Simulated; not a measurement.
# N4O4S6, r2SCAN: a self-consistent calculation at fixed positions

Program: an electronic-structure code (development build), plane waves with its own PAW datasets. The cell is a known structure type with other elements put in, at an estimated volume, with no exact symmetry. It was generated, and needn't be a real material.

## Input

Lengths are in Å, energies in eV and positions fractional. Keys for the starting density, mixing and convergence are left out.

```yaml
crystal:
  lattice:
    - [-6.9003889, -0.01436739, -0.01385999]
    - [-0.0095786, -4.63632657, 0.00518557]
    - [-0.99412533, 2.3067261, 8.64484044]
  atoms:
    - { symbol: "N", position: [0.879084, 0.214256, 0.310916] }
    - { symbol: "N", position: [0.609288, 0.870338, 0.685592] }
    - { symbol: "N", position: [0.104185, 0.809887, 0.68234] }
    - { symbol: "N", position: [0.363457, 0.098895, 0.315203] }
    - { symbol: O, position: [0.810504, 0.709299, 0.133873] }
    - { symbol: O, position: [0.668469, 0.560411, 0.879417] }
    - { symbol: O, position: [0.187558, 0.301064, 0.865568] }
    - { symbol: O, position: [0.329535, 0.445569, 0.147785] }
    - { symbol: S, position: [0.760407, 0.825813, 0.99379] }
    - { symbol: S, position: [0.251734, 0.121646, 0.01419] }
    - { symbol: S, position: [0.862298, 0.891138, 0.322025] }
    - { symbol: S, position: [0.623312, 0.558362, 0.69828] }
    - { symbol: S, position: [0.125384, 0.110468, 0.667414] }
    - { symbol: S, position: [0.369845, 0.470411, 0.298318] }
kpoints:
  mp_grid: { grid: [3, 4, 2], shift: [0.0, 0.5, 0.5] }
magnetization:
  spin_polarized: false
scf:
  occupations: { method: fermi_dirac }
  lower_state_search: "off"
hamiltonian:
  pseudopotentials: { kind: paw }
  xc: r2scan
basis:
  ecutwfc: 500
```

## Result

- Free energy: -9228.7989 eV per cell, -659.1999 eV per atom (its zero depends on the PAW datasets)
- Energy extrapolated to zero smearing: -9228.7840 eV per cell
- Valence electrons: 80
- k-points at the start of the run: 12
- Spin: not polarised

Electrons near each atom are the smooth valence density's integral over a sphere (radii in Å: N 1.02, O 0.95, S 1.32). The spheres may overlap, only waves up to 11 Å⁻¹ are summed, and the values aren't ionic charges.

| Atom | Electrons |
|---|---|
| N 1 | 4.87 |
| N 2 | 4.98 |
| N 3 | 5.04 |
| N 4 | 4.56 |
| O 5 | 5.89 |
| O 6 | 5.93 |
| O 7 | 5.59 |
| O 8 | 6.09 |
| S 9 | 6.67 |
| S 10 | 5.32 |
| S 11 | 6.10 |
| S 12 | 6.46 |
| S 13 | 6.20 |
| S 14 | 6.97 |

Long-wave Fourier components of the smooth valence density, as its integral over the cell times exp(-iG·r), in electrons:

| h k l | d, Å | Re | Im |
|---|---|---|---|
| 0 0 1 | 8.649 | 10.2 | -1.20 |
| 1 0 0 | 6.856 | -0.80 | -0.12 |
| 1 0 1 | 5.695 | -2.26 | 0.94 |
| 1 0 -1 | 5.100 | -0.71 | 0.84 |
| 0 1 0 | 4.481 | -0.59 | 2.01 |
| 0 1 -1 | 4.476 | -1.89 | 0.51 |
| 0 0 2 | 4.325 | -16.4 | -0.64 |
| 1 0 2 | 3.860 | 0.27 | 0.96 |
| 1 1 0 | 3.809 | -11.2 | -2.15 |
| 1 -1 1 | 3.792 | 15.0 | -0.43 |
| 1 1 -1 | 3.705 | -25.2 | 0.16 |
| 1 -1 0 | 3.696 | 27.9 | -0.05 |
| 0 1 1 | 3.617 | -12.9 | 0.89 |
| 0 1 -2 | 3.609 | -10.2 | 1.56 |

This state isn't known to be the ground state.
